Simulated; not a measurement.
# CoO2Ca2Y2, a composed functional: a self-consistent calculation at fixed positions

Program: an electronic-structure code (development build), plane waves with its own PAW datasets. The cell is a known structure type with other elements put in, at an estimated volume. It was generated, and needn't be a real material.

## Input

Lengths are in Å, energies in eV and positions fractional. Keys for the starting density, mixing and convergence are left out.

```yaml
crystal:
  lattice:
    - [0.0, 3.80634309, 0.0]
    - [3.80634309, 0.0, 0.0]
    - [1.90317155, 1.90317155, -8.47906031]
  atoms:
    - { symbol: Co, position: [0.0, 0.0, 0.0] }
    - { symbol: O, position: [0.5, 0.0, 0.0] }
    - { symbol: O, position: [0.0, 0.5, 0.0] }
    - { symbol: Ca, position: [0.4097, 0.4097, 0.1806] }
    - { symbol: Ca, position: [0.5903, 0.5903, 0.8194] }
    - { symbol: "Y", position: [0.1707, 0.1707, 0.6586] }
    - { symbol: "Y", position: [0.8293, 0.8293, 0.3414] }
kpoints:
  mp_grid: { grid: [5, 5, 2], shift: [0.0, 0.0, 0.0] }
magnetization:
  spin_polarized: false
scf:
  occupations: { method: fermi_dirac }
  lower_state_search: "off"
hamiltonian:
  pseudopotentials: { kind: paw }
  xc:
    exchange: { pbe: { weight: 1.0, kappa: 0.996, mu: 0.2129 } }
    correlation: pbesol
basis:
  ecutwfc: 420
```

## Result

- Free energy: -17615.6861 eV per cell, -2516.5266 eV per atom (its zero depends on the PAW datasets)
- Energy extrapolated to zero smearing: -17615.5710 eV per cell
- Valence electrons: 71
- k-points at the start of the run: 18
- Spin: not polarised

Electrons near each atom are the smooth valence density's integral over a sphere (radii in Å: Co 1.39, O 0.95, Ca 1.40, Y 1.40). The spheres may overlap, only waves up to 11 Å⁻¹ are summed, and the values aren't ionic charges.

| Atom | Electrons |
|---|---|
| Co 1 | 17.64 |
| O 2 | 5.71 |
| O 3 | 5.71 |
| Ca 4 | 8.79 |
| Ca 5 | 8.79 |
| Y 6 | 8.99 |
| Y 7 | 8.99 |

Long-wave Fourier components of the smooth valence density, as its integral over the cell times exp(-iG·r), in electrons:

| h k l | d, Å | Re | Im |
|---|---|---|---|
| 0 0 1 | 8.479 | 24.8 | 0.00 |
| 0 0 2 | 4.239 | 9.81 | 0.00 |
| 0 1 1 | 3.714 | 8.82 | 0.00 |
| 1 0 1 | 3.714 | 8.82 | 0.00 |
| 0 1 0 | 3.714 | 8.82 | 0.00 |
| 1 0 0 | 3.714 | 8.82 | 0.00 |
| 0 1 2 | 3.157 | 3.42 | 0.00 |
| 0 1 -1 | 3.157 | 3.42 | 0.00 |
| 1 0 2 | 3.157 | 3.42 | 0.00 |
| 1 0 -1 | 3.157 | 3.42 | 0.00 |
| 0 0 3 | 2.826 | 20.3 | 0.00 |
| 1 1 1 | 2.692 | 22.9 | 0.00 |
| 1 -1 0 | 2.692 | 22.9 | 0.00 |
| 1 1 0 | 2.565 | 3.15 | 0.00 |

This state isn't known to be the ground state.
